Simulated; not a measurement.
# Pd2Bi4, r2SCAN: a self-consistent calculation at fixed positions

Program: an electronic-structure code (development build), plane waves with its own PAW datasets. The cell is strained, with displaced atoms. It was generated, and needn't be a real material.

## Input

Lengths are in Å, energies in eV and positions fractional. Keys for the starting density, mixing and convergence are left out.

```yaml
crystal:
  lattice:
    - [-0.00837, 6.6604, 0.001075]
    - [3.335526, -0.004185, -0.000524]
    - [1.666683, 1.66197, -6.442922]
  atoms:
    - { symbol: Pd, position: [0.98265, 0.926371, 0.019124] }
    - { symbol: Pd, position: [0.491191, 0.005301, 0.973538] }
    - { symbol: Bi, position: [0.112432, 0.337499, 0.303335] }
    - { symbol: Bi, position: [0.622443, 0.301663, 0.282379] }
    - { symbol: Bi, position: [0.257105, 0.577736, 0.777354] }
    - { symbol: Bi, position: [0.828716, 0.658768, 0.795706] }
kpoints:
  mp_grid: { grid: [3, 6, 3], shift: [0.5, 0.0, 0.0] }
magnetization:
  spin_polarized: false
scf:
  occupations: { method: fermi_dirac }
  lower_state_search: "off"
hamiltonian:
  pseudopotentials: { kind: paw }
  xc: r2scan
basis:
  ecutwfc: 500
```

## Result

- Free energy: -63614.5664 eV per cell, -10602.4277 eV per atom (its zero depends on the PAW datasets)
- Energy extrapolated to zero smearing: -63614.5199 eV per cell
- Valence electrons: 96
- k-points at the start of the run: 28
- Spin: not polarised

Electrons near each atom are the smooth valence density's integral over a sphere (radii in Å: Pd 1.40, Bi 1.40). The spheres may overlap, only waves up to 11 Å⁻¹ are summed, and the values aren't ionic charges.

| Atom | Electrons |
|---|---|
| Pd 1 | 17.75 |
| Pd 2 | 17.37 |
| Bi 3 | 12.85 |
| Bi 4 | 12.82 |
| Bi 5 | 13.01 |
| Bi 6 | 13.12 |

Long-wave Fourier components of the smooth valence density, as its integral over the cell times exp(-iG·r), in electrons:

| h k l | d, Å | Re | Im |
|---|---|---|---|
| 1 0 0 | 6.449 | 5.92 | -0.05 |
| 0 0 1 | 6.443 | 31.2 | 1.02 |
| 1 0 1 | 5.263 | 3.05 | 2.88 |
| 1 0 -1 | 4.077 | -2.22 | 2.24 |
| 0 1 1 | 3.229 | -2.20 | 7.53 |
| 0 1 0 | 3.229 | 4.10 | 0.98 |
| 2 0 0 | 3.224 | 12.8 | -4.98 |
| 2 0 1 | 3.224 | -2.81 | -3.15 |
| 1 0 2 | 3.222 | -1.78 | -1.99 |
| 0 0 2 | 3.221 | -5.94 | 17.2 |
| 1 -1 0 | 2.966 | -2.41 | -4.22 |
| 1 1 1 | 2.960 | -6.25 | 0.63 |
| 1 -1 -1 | 2.820 | 0.45 | -5.74 |
| 1 1 0 | 2.815 | -5.81 | 12.6 |

This state isn't known to be the ground state.
